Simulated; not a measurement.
# Ag2AlB2, r2SCAN: a self-consistent calculation at fixed positions

Program: an electronic-structure code (development build), plane waves with its own PAW datasets. The cell is a known structure type with other elements put in, then strained and with its atoms displaced. It was generated, and needn't be a real material.

## Input

Lengths are in Å, energies in eV and positions fractional. Keys for the starting density, mixing and convergence are left out.

```yaml
crystal:
  lattice:
    - [3.283725, -0.000172, 0.002447]
    - [1.642187, -6.201199, 0.018164]
    - [-0.002392, 0.008798, -3.229904]
  atoms:
    - { symbol: Ag, position: [0.210011, 0.691962, 0.060437] }
    - { symbol: Ag, position: [0.875164, 0.301462, 0.039249] }
    - { symbol: Al, position: [0.501387, 0.997614, 0.486053] }
    - { symbol: B, position: [0.720823, 0.56801, 0.512377] }
    - { symbol: B, position: [0.2191, 0.413824, 0.551173] }
kpoints:
  mp_grid: { grid: [6, 3, 6], shift: [0.0, 0.5, 0.0] }
magnetization:
  spin_polarized: false
scf:
  occupations: { method: fermi_dirac }
  lower_state_search: "off"
hamiltonian:
  pseudopotentials: { kind: paw }
  xc: r2scan
basis:
  ecutwfc: 500
```

## Result

- Free energy: -16056.9350 eV per cell, -3211.3870 eV per atom (its zero depends on the PAW datasets)
- Energy extrapolated to zero smearing: -16056.9046 eV per cell
- Valence electrons: 47
- k-points at the start of the run: 56
- Spin: not polarised

Electrons near each atom are the smooth valence density's integral over a sphere (radii in Å: Ag 1.40, Al 1.40, B 1.15). The spheres may overlap, only waves up to 11 Å⁻¹ are summed, and the values aren't ionic charges.

| Atom | Electrons |
|---|---|
| Ag 1 | 18.33 |
| Ag 2 | 18.42 |
| Al 3 | 1.85 |
| B 4 | 2.99 |
| B 5 | 3.01 |

Long-wave Fourier components of the smooth valence density, as its integral over the cell times exp(-iG·r), in electrons:

| h k l | d, Å | Re | Im |
|---|---|---|---|
| 0 1 0 | 6.201 | -13.9 | -0.46 |
| 0 0 1 | 3.230 | 21.6 | -7.63 |
| 1 1 0 | 3.174 | 14.6 | -4.54 |
| 1 0 0 | 3.174 | 12.0 | -3.47 |
| 0 2 0 | 3.100 | -17.8 | -0.62 |
| 0 1 -1 | 2.871 | -7.49 | -2.61 |
| 0 1 1 | 2.858 | -4.30 | 1.54 |
| 1 2 0 | 2.571 | -18.7 | 5.22 |
| 1 -1 0 | 2.571 | -20.2 | 6.37 |
| 1 1 -1 | 2.267 | 12.5 | 1.16 |
| 1 0 -1 | 2.264 | 10.5 | 0.39 |
| 1 0 1 | 2.264 | 7.18 | -4.70 |
| 1 1 1 | 2.261 | 12.1 | -7.27 |
| 0 2 -1 | 2.243 | -13.7 | -5.09 |

This state isn't known to be the ground state.
